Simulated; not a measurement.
# Co2K2C6N6, a composed functional: a self-consistent calculation at fixed positions

Program: an electronic-structure code (development build), plane waves with its own PAW datasets. The cell is a known structure type with other elements put in, at an estimated volume. It was generated, and needn't be a real material.

## Input

Lengths are in Å, energies in eV and positions fractional. Keys for the starting density, mixing and convergence are left out.

```yaml
crystal:
  lattice:
    - [0.0, 5.099563, 5.099563]
    - [5.099563, 0.0, 5.099563]
    - [5.099563, 5.099563, 0.0]
  atoms:
    - { symbol: Co, position: [0.0, 0.0, 0.0], spin: 3.0 }
    - { symbol: Co, position: [0.5, 0.5, 0.5], spin: 3.0 }
    - { symbol: K, position: [0.25, 0.25, 0.25] }
    - { symbol: K, position: [0.75, 0.75, 0.75] }
    - { symbol: C, position: [0.68214, 0.31786, 0.31786] }
    - { symbol: C, position: [0.31786, 0.68214, 0.31786] }
    - { symbol: C, position: [0.31786, 0.68214, 0.68214] }
    - { symbol: C, position: [0.68214, 0.31786, 0.68214] }
    - { symbol: C, position: [0.31786, 0.31786, 0.68214] }
    - { symbol: C, position: [0.68214, 0.68214, 0.31786] }
    - { symbol: "N", position: [0.79359, 0.20641, 0.20641] }
    - { symbol: "N", position: [0.20641, 0.79359, 0.20641] }
    - { symbol: "N", position: [0.20641, 0.79359, 0.79359] }
    - { symbol: "N", position: [0.79359, 0.20641, 0.79359] }
    - { symbol: "N", position: [0.20641, 0.20641, 0.79359] }
    - { symbol: "N", position: [0.79359, 0.79359, 0.20641] }
kpoints:
  mp_grid: { grid: [3, 3, 3], shift: [0.0, 0.0, 0.0] }
magnetization:
  spin_polarized: true
scf:
  occupations: { method: fermi_dirac }
hamiltonian:
  pseudopotentials: { kind: paw }
  xc: { exchange: r2scan, correlation: pbesol }
basis:
  ecutwfc: 500
```

## Result

- Free energy: -17194.5885 eV per cell, -1074.6618 eV per atom (its zero depends on the PAW datasets)
- Energy extrapolated to zero smearing: -17194.5862 eV per cell
- Valence electrons: 106
- k-points at the start of the run: 4
- Spin: collinear
- Total spin moment of the cell: about 2.0 μB

Electrons near each atom are the smooth valence density's integral over a sphere (radii in Å: Co 1.39, K 1.40, C 1.06, N 1.02). The spheres may overlap, only waves up to 11 Å⁻¹ are summed, and the values aren't ionic charges. The spin moments are the program's own, from other spheres that don't overlap.

| Atom | Electrons | Spin moment, μB |
|---|---|---|
| Co 1 | 16.66 | 1.96 |
| Co 2 | 18.68 | 0.04 |
| K 3 | 7.78 | 0.00 |
| K 4 | 7.78 | 0.00 |
| C 5 | 4.82 | -0.01 |
| C 6 | 4.82 | -0.01 |
| C 7 | 4.82 | -0.01 |
| C 8 | 4.82 | -0.01 |
| C 9 | 4.82 | -0.01 |
| C 10 | 4.82 | -0.01 |
| N 11 | 5.43 | 0.02 |
| N 12 | 5.43 | 0.02 |
| N 13 | 5.43 | 0.02 |
| N 14 | 5.43 | 0.02 |
| N 15 | 5.43 | 0.02 |
| N 16 | 5.43 | 0.02 |

Long-wave Fourier components of the smooth valence density, as its integral over the cell times exp(-iG·r), in electrons:

| h k l | d, Å | Re | Im |
|---|---|---|---|
| 0 0 1 | 5.888 | -1.05 | 0.00 |
| 0 1 0 | 5.888 | -1.05 | 0.00 |
| 1 0 0 | 5.888 | -1.05 | 0.00 |
| 1 1 1 | 5.888 | -1.05 | 0.00 |
| 0 1 1 | 5.100 | 35.4 | 0.00 |
| 1 0 1 | 5.100 | 35.4 | 0.00 |
| 1 1 0 | 5.100 | 35.4 | 0.00 |
| 0 1 -1 | 3.606 | 31.8 | 0.00 |
| 1 0 -1 | 3.606 | 31.8 | 0.00 |
| 1 1 2 | 3.606 | 31.8 | 0.00 |
| 1 2 1 | 3.606 | 31.8 | 0.00 |
| 1 -1 0 | 3.606 | 31.8 | 0.00 |
| 2 1 1 | 3.606 | 31.8 | 0.00 |
| 0 1 2 | 3.075 | -0.78 | 0.00 |

This state isn't known to be the ground state.
